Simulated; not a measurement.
# InLu3Al, r2SCAN: a self-consistent calculation at fixed positions

Program: an electronic-structure code (development build), plane waves with its own PAW datasets. The cell is disordered. It was generated, and needn't be a real material.

## Input

Lengths are in Å, energies in eV and positions fractional. Keys for the starting density, mixing and convergence are left out.

```yaml
crystal:
  lattice:
    - [5.692299, 0.694962, -0.316437]
    - [0.50647, 5.287184, 0.635896]
    - [-1.108207, 0.268555, 4.123664]
  atoms:
    - { symbol: In, position: [0.309704, 0.984531, 0.756105] }
    - { symbol: Lu, position: [0.026946, 0.366035, 0.021931] }
    - { symbol: Lu, position: [0.795907, 0.966742, 0.650515] }
    - { symbol: Lu, position: [0.452171, 0.60899, 0.387296] }
    - { symbol: Al, position: [0.570344, 0.270551, 0.001261] }
kpoints:
  mp_grid: { grid: [4, 4, 5], shift: [0.0, 0.0, 0.5] }
magnetization:
  spin_polarized: false
scf:
  occupations: { method: fermi_dirac }
  lower_state_search: "off"
hamiltonian:
  pseudopotentials: { kind: paw }
  xc: r2scan
basis:
  ecutwfc: 500
```

## Result

- Free energy: -50382.0267 eV per cell, -10076.4053 eV per atom (its zero depends on the PAW datasets)
- Energy extrapolated to zero smearing: -50381.9523 eV per cell
- Valence electrons: 91
- k-points at the start of the run: 42
- Spin: not polarised

Electrons near each atom are the smooth valence density's integral over a sphere (radii in Å: In 1.40, Lu 1.40, Al 1.40). The spheres may overlap, only waves up to 11 Å⁻¹ are summed, and the values aren't ionic charges.

| Atom | Electrons |
|---|---|
| In 1 | 11.84 |
| Lu 2 | 22.93 |
| Lu 3 | 23.04 |
| Lu 4 | 23.02 |
| Al 5 | 2.48 |

Long-wave Fourier components of the smooth valence density, as its integral over the cell times exp(-iG·r), in electrons:

| h k l | d, Å | Re | Im |
|---|---|---|---|
| 1 0 0 | 5.274 | 1.18 | 1.62 |
| 0 1 0 | 5.093 | 0.39 | 1.22 |
| 1 1 0 | 4.283 | 2.80 | -8.23 |
| 0 0 1 | 3.969 | -5.41 | 9.83 |
| 1 0 -1 | 3.879 | 39.6 | -20.3 |
| 0 1 1 | 3.552 | -10.1 | 8.62 |
| 1 -1 0 | 3.253 | 5.01 | 37.9 |
| 1 -1 -1 | 3.128 | -27.7 | -4.35 |
| 1 1 -1 | 3.046 | -13.9 | -6.04 |
| 0 1 -1 | 2.831 | -12.0 | -52.6 |
| 1 1 1 | 2.793 | -36.7 | -24.0 |
| 1 0 1 | 2.748 | 14.8 | 0.69 |
| 2 0 -1 | 2.660 | 18.9 | 9.17 |
| 2 1 0 | 2.650 | -50.0 | 3.31 |

This state isn't known to be the ground state.
